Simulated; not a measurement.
# F6MoNa, r2SCAN with spin-orbit coupling: a self-consistent calculation at fixed positions

Program: an electronic-structure code (development build), plane waves with its own PAW datasets. The cell is strained, with displaced atoms. It was generated, and needn't be a real material.

## Input

Lengths are in Å, energies in eV and positions fractional. Keys for the starting density, mixing and convergence are left out.

```yaml
crystal:
  lattice:
    - [-0.028665, 3.929997, 3.978808]
    - [3.937691, 0.020367, 3.929775]
    - [3.971291, 3.914564, -0.013233]
  atoms:
    - { symbol: F, position: [0.794374, 0.208647, 0.208732] }
    - { symbol: F, position: [0.21609, 0.783585, 0.212466] }
    - { symbol: F, position: [0.204043, 0.788557, 0.793077] }
    - { symbol: F, position: [0.788573, 0.216026, 0.780989] }
    - { symbol: F, position: [0.213297, 0.206733, 0.789777] }
    - { symbol: F, position: [0.80102, 0.779469, 0.214311] }
    - { symbol: Mo, position: [0.004517, 0.991632, 0.009765], spin: 2, spin_axis: [0.71217, 0.702, -0.00237] }
    - { symbol: Na, position: [0.495464, 0.496362, 0.506647] }
kpoints:
  mp_grid: { grid: [4, 4, 4], shift: [0.5, 0.5, 0.5] }
magnetization:
  noncollinear: true
  spin_orbit: true
scf:
  occupations: { method: fermi_dirac }
hamiltonian:
  pseudopotentials: { kind: paw_fr }
  xc: r2scan
basis:
  ecutwfc: 500
```

## Result

- Free energy: -11307.0461 eV per cell, -1413.3808 eV per atom (its zero depends on the PAW datasets)
- Energy extrapolated to zero smearing: -11306.9981 eV per cell
- Valence electrons: 65
- k-points at the start of the run: 64
- Spin: spinor wavefunctions
- Total spin moment of the cell: about (0.7, 0.7, 0.0) μB

Electrons near each atom are the smooth valence density's integral over a sphere (radii in Å: F 0.96, Mo 1.40, Na 1.40). The spheres may overlap, only waves up to 11 Å⁻¹ are summed, and the values aren't ionic charges. The spin moments are the program's own, under a smooth weight round each atom that overlaps its neighbours', so an atom can show some of a neighbour's spin and they needn't add up to the total.

| Atom | Electrons | Spin moment (x, y, z), μB |
|---|---|---|
| F 1 | 7.00 | 0.08, 0.08, 0.00 |
| F 2 | 7.05 | 0.13, 0.13, 0.00 |
| F 3 | 6.98 | 0.07, 0.08, 0.00 |
| F 4 | 6.92 | 0.10, 0.10, 0.00 |
| F 5 | 6.98 | 0.10, 0.09, 0.00 |
| F 6 | 7.01 | 0.10, 0.10, 0.00 |
| Mo 7 | 18.05 | 0.47, 0.46, 0.00 |
| Na 8 | 8.39 | 0.00, 0.00, 0.00 |

Long-wave Fourier components of the smooth valence density, as the integral over the cell of the density times exp(-iG·r), in electrons:

| h k l | d, Å | Re | Im |
|---|---|---|---|
| 1 0 0 | 4.593 | 12.5 | -0.65 |
| 0 0 1 | 4.569 | 11.6 | -0.21 |
| 1 1 1 | 4.550 | 11.7 | -0.40 |
| 0 1 0 | 4.518 | 11.2 | 0.44 |
| 0 1 1 | 3.969 | 30.6 | 0.40 |
| 1 1 0 | 3.960 | 30.5 | 0.62 |
| 1 0 1 | 3.912 | 29.8 | -1.69 |
| 1 0 -1 | 2.826 | 5.82 | 0.52 |
| 2 1 1 | 2.796 | 5.46 | 0.54 |
| 1 1 2 | 2.788 | 5.20 | -1.47 |
| 1 -1 0 | 2.784 | 5.28 | -1.27 |
| 1 2 1 | 2.781 | 5.48 | -0.02 |
| 0 1 -1 | 2.771 | 4.90 | 1.02 |
| 2 1 0 | 2.402 | -1.58 | -0.19 |

This state isn't known to be the ground state.
